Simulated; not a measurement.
# Bi4Lu2Au2, PBE: a self-consistent calculation at fixed positions

Program: an electronic-structure code (development build), plane waves with its own PAW datasets. The cell is a known structure type with other elements put in, then strained and with its atoms displaced. It was generated, and needn't be a real material.

## Input

Lengths are in Å, energies in eV and positions fractional. Keys for the starting density, mixing and convergence are left out.

```yaml
crystal:
  lattice:
    - [4.50242, 0.000615, 0.000236]
    - [0.000615, 4.502991, 0.002348]
    - [0.000506, 0.00503, 9.649172]
  atoms:
    - { symbol: Bi, position: [0.193407, 0.214677, 0.816892] }
    - { symbol: Bi, position: [0.745486, 0.727825, 0.177743] }
    - { symbol: Lu, position: [0.698196, 0.750378, 0.767527] }
    - { symbol: Lu, position: [0.236876, 0.283859, 0.230028] }
    - { symbol: Bi, position: [0.760798, 0.236802, 0.542965] }
    - { symbol: Bi, position: [0.230597, 0.79909, 0.48571] }
    - { symbol: Au, position: [0.704942, 0.277737, 0.034126] }
    - { symbol: Au, position: [0.299686, 0.743042, 0.024571] }
kpoints:
  mp_grid: { grid: [4, 4, 2], shift: [0.0, 0.0, 0.0] }
magnetization:
  spin_polarized: false
scf:
  occupations: { method: fermi_dirac }
  lower_state_search: "off"
hamiltonian:
  pseudopotentials: { kind: paw }
  xc: pbe
basis:
  ecutwfc: 420
```

## Result

- Free energy: -105350.3093 eV per cell, -13168.7887 eV per atom (its zero depends on the PAW datasets)
- Energy extrapolated to zero smearing: -105350.2538 eV per cell
- Valence electrons: 148
- k-points at the start of the run: 20
- Spin: not polarised

Electrons near each atom are the smooth valence density's integral over a sphere (radii in Å: Bi 1.40, Lu 1.40, Au 1.40). The spheres may overlap, only waves up to 11 Å⁻¹ are summed, and the values aren't ionic charges.

| Atom | Electrons |
|---|---|
| Bi 1 | 12.95 |
| Bi 2 | 13.24 |
| Lu 3 | 22.83 |
| Lu 4 | 22.89 |
| Bi 5 | 12.94 |
| Bi 6 | 12.89 |
| Au 7 | 18.11 |
| Au 8 | 18.10 |

Long-wave Fourier components of the smooth valence density, as its integral over the cell times exp(-iG·r), in electrons:

| h k l | d, Å | Re | Im |
|---|---|---|---|
| 0 0 1 | 9.649 | 25.6 | -3.90 |
| 0 0 2 | 4.825 | -5.54 | -16.2 |
| 0 1 0 | 4.503 | -2.46 | 0.35 |
| 1 0 0 | 4.502 | -8.20 | -0.17 |
| 0 1 1 | 4.082 | -25.0 | 8.74 |
| 1 0 1 | 4.080 | -32.4 | -2.44 |
| 1 0 -1 | 4.080 | 13.6 | 3.14 |
| 0 1 -1 | 4.079 | 10.5 | -7.64 |
| 0 1 2 | 3.294 | 1.26 | 5.78 |
| 1 0 2 | 3.292 | 8.98 | 2.71 |
| 1 0 -2 | 3.292 | -15.1 | -4.01 |
| 0 1 -2 | 3.290 | 6.29 | -3.30 |
| 0 0 3 | 3.216 | -21.8 | -10.3 |
| 1 1 0 | 3.184 | -8.84 | -12.7 |

This state isn't known to be the ground state.
